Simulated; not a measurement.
# O8Ag2La2Ti2, a composed functional: a self-consistent calculation at fixed positions

Program: an electronic-structure code (development build), plane waves with its own PAW datasets. The cell is strained, with displaced atoms. It was generated, and needn't be a real material.

## Input

Lengths are in Å, energies in eV and positions fractional. Keys for the starting density, mixing and convergence are left out.

```yaml
crystal:
  lattice:
    - [3.573895, 0.026473, -0.012336]
    - [0.026473, 3.596415, 0.029017]
    - [-0.043705, 0.102799, 13.157885]
  atoms:
    - { symbol: O, position: [0.007199, 0.994959, 0.239702] }
    - { symbol: O, position: [0.489356, 0.504442, 0.242037] }
    - { symbol: O, position: [0.495433, 0.487143, 0.761706] }
    - { symbol: O, position: [0.991991, 0.01048, 0.754712] }
    - { symbol: Ag, position: [0.997495, 0.498398, 0.581018] }
    - { symbol: Ag, position: [0.488459, 0.995518, 0.418815] }
    - { symbol: La, position: [0.014319, 0.519205, 0.888005] }
    - { symbol: La, position: [0.499051, 0.997089, 0.112848] }
    - { symbol: Ti, position: [0.999343, 0.49687, 0.274351] }
    - { symbol: Ti, position: [0.512808, 0.007982, 0.725697] }
    - { symbol: O, position: [0.001068, 0.494953, 0.080513] }
    - { symbol: O, position: [0.502144, 0.994703, 0.924992] }
    - { symbol: O, position: [0.005388, 0.520583, 0.403224] }
    - { symbol: O, position: [0.501844, 0.006041, 0.595147] }
kpoints:
  mp_grid: { grid: [5, 5, 2], shift: [0.5, 0.0, 0.0] }
magnetization:
  spin_polarized: false
scf:
  occupations: { method: gaussian, width: 0.033 }
  lower_state_search: "off"
hamiltonian:
  pseudopotentials: { kind: paw }
  xc:
    exchange: { pbe: { weight: 1.0, kappa: 0.85, mu: 0.2416 } }
    correlation: pbe
total_charge: 1
basis:
  ecutwfc: 420
```

## Result

- Free energy: -37356.8623 eV per cell, -2668.3473 eV per atom (its zero depends on the PAW datasets)
- Energy extrapolated to zero smearing: -37356.8570 eV per cell
- Valence electrons: 131
- k-points at the start of the run: 26
- Spin: not polarised

Electrons near each atom are the smooth valence density's integral over a sphere (radii in Å: O 0.95, Ag 1.40, La 1.40, Ti 1.40). The spheres may overlap, only waves up to 11 Å⁻¹ are summed, and the values aren't ionic charges.

| Atom | Electrons |
|---|---|
| O 1 | 5.84 |
| O 2 | 5.86 |
| O 3 | 5.85 |
| O 4 | 5.87 |
| Ag 5 | 17.78 |
| Ag 6 | 17.79 |
| La 7 | 8.27 |
| La 8 | 8.29 |
| Ti 9 | 13.21 |
| Ti 10 | 13.24 |
| O 11 | 5.63 |
| O 12 | 5.64 |
| O 13 | 5.69 |
| O 14 | 5.67 |

Long-wave Fourier components of the smooth valence density, as its integral over the cell times exp(-iG·r), in electrons:

| h k l | d, Å | Re | Im |
|---|---|---|---|
| 0 0 1 | 13.156 | -18.1 | -0.29 |
| 0 0 2 | 6.578 | -11.4 | -0.31 |
| 0 0 3 | 4.386 | 0.04 | 0.01 |
| 0 1 0 | 3.596 | 0.07 | 0.44 |
| 1 0 0 | 3.574 | 0.03 | -1.13 |
| 0 1 1 | 3.483 | 1.40 | 5.84 |
| 1 0 -1 | 3.455 | 1.51 | 6.12 |
| 0 1 -1 | 3.455 | -1.57 | -5.79 |
| 1 0 1 | 3.442 | -2.00 | -5.52 |
| 0 0 4 | 3.289 | -0.46 | 0.39 |
| 0 1 2 | 3.177 | -1.53 | 8.97 |
| 1 0 -2 | 3.149 | -1.91 | 8.09 |
| 0 1 -2 | 3.134 | 2.08 | -6.46 |
| 1 0 2 | 3.131 | 1.25 | -9.42 |

This state isn't known to be the ground state.
